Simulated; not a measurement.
# Cr4Si4Nb4, PBE: a self-consistent calculation at fixed positions

Program: an electronic-structure code (development build), plane waves with its own PAW datasets. The cell is a known structure type with other elements put in, at an estimated volume. It was generated, and needn't be a real material.

## Input

Lengths are in Å, energies in eV and positions fractional. Keys for the starting density, mixing and convergence are left out.

```yaml
crystal:
  lattice:
    - [6.287723, 0.0, 0.0]
    - [0.0, 3.691178, 0.0]
    - [0.0, 0.0, 7.182166]
  atoms:
    - { symbol: Cr, position: [0.1456, 0.25, 0.5617] }
    - { symbol: Cr, position: [0.3544, 0.75, 0.0617] }
    - { symbol: Cr, position: [0.6456, 0.25, 0.9383] }
    - { symbol: Cr, position: [0.8544, 0.75, 0.4383] }
    - { symbol: Si, position: [0.7693, 0.25, 0.6284] }
    - { symbol: Si, position: [0.7307, 0.75, 0.1284] }
    - { symbol: Si, position: [0.2693, 0.25, 0.8716] }
    - { symbol: Si, position: [0.2307, 0.75, 0.3716] }
    - { symbol: Nb, position: [0.0257, 0.25, 0.1735] }
    - { symbol: Nb, position: [0.4743, 0.75, 0.6735] }
    - { symbol: Nb, position: [0.5257, 0.25, 0.3265] }
    - { symbol: Nb, position: [0.9743, 0.75, 0.8265] }
kpoints:
  mp_grid: { grid: [3, 5, 3], shift: [0.5, 0.0, 0.0] }
magnetization:
  spin_polarized: false
scf:
  occupations: { method: fermi_dirac }
  lower_state_search: "off"
hamiltonian:
  pseudopotentials: { kind: paw }
  xc: pbe
basis:
  ecutwfc: 420
```

## Result

- Free energy: -34268.1439 eV per cell, -2855.6787 eV per atom (its zero depends on the PAW datasets)
- Energy extrapolated to zero smearing: -34267.9004 eV per cell
- Valence electrons: 124
- k-points at the start of the run: 12
- Spin: not polarised

Electrons near each atom are the smooth valence density's integral over a sphere (radii in Å: Cr 1.40, Si 1.40, Nb 1.40). The spheres may overlap, only waves up to 11 Å⁻¹ are summed, and the values aren't ionic charges.

| Atom | Electrons |
|---|---|
| Cr 1 | 13.92 |
| Cr 2 | 13.92 |
| Cr 3 | 13.92 |
| Cr 4 | 13.92 |
| Si 5 | 4.15 |
| Si 6 | 4.15 |
| Si 7 | 4.15 |
| Si 8 | 4.15 |
| Nb 9 | 11.45 |
| Nb 10 | 11.45 |
| Nb 11 | 11.45 |
| Nb 12 | 11.45 |

Long-wave Fourier components of the smooth valence density, as the integral over the cell of the density times exp(-iG·r), in electrons:

| h k l | d, Å | Re | Im |
|---|---|---|---|
| 1 0 1 | 4.731 | -9.54 | 0.00 |
| 1 0 -1 | 4.731 | -9.54 | 0.00 |
| 0 0 2 | 3.591 | 11.1 | 0.00 |
| 0 1 1 | 3.283 | -7.29 | 0.00 |
| 0 1 -1 | 3.283 | 7.29 | 0.00 |
| 2 0 0 | 3.144 | 12.1 | 0.00 |
| 1 0 2 | 3.118 | -20.2 | 0.00 |
| 1 0 -2 | 3.118 | 20.2 | 0.00 |
| 1 1 1 | 2.910 | 22.3 | 0.00 |
| 1 1 -1 | 2.910 | 22.3 | 0.00 |
| 1 -1 1 | 2.910 | -22.3 | 0.00 |
| 1 -1 -1 | 2.910 | -22.3 | 0.00 |
| 2 0 1 | 2.880 | 5.39 | 0.00 |
| 2 0 -1 | 2.880 | -5.39 | 0.00 |

This state isn't known to be the ground state. Spin polarisation was switched off, and a magnetic state may lie much lower.
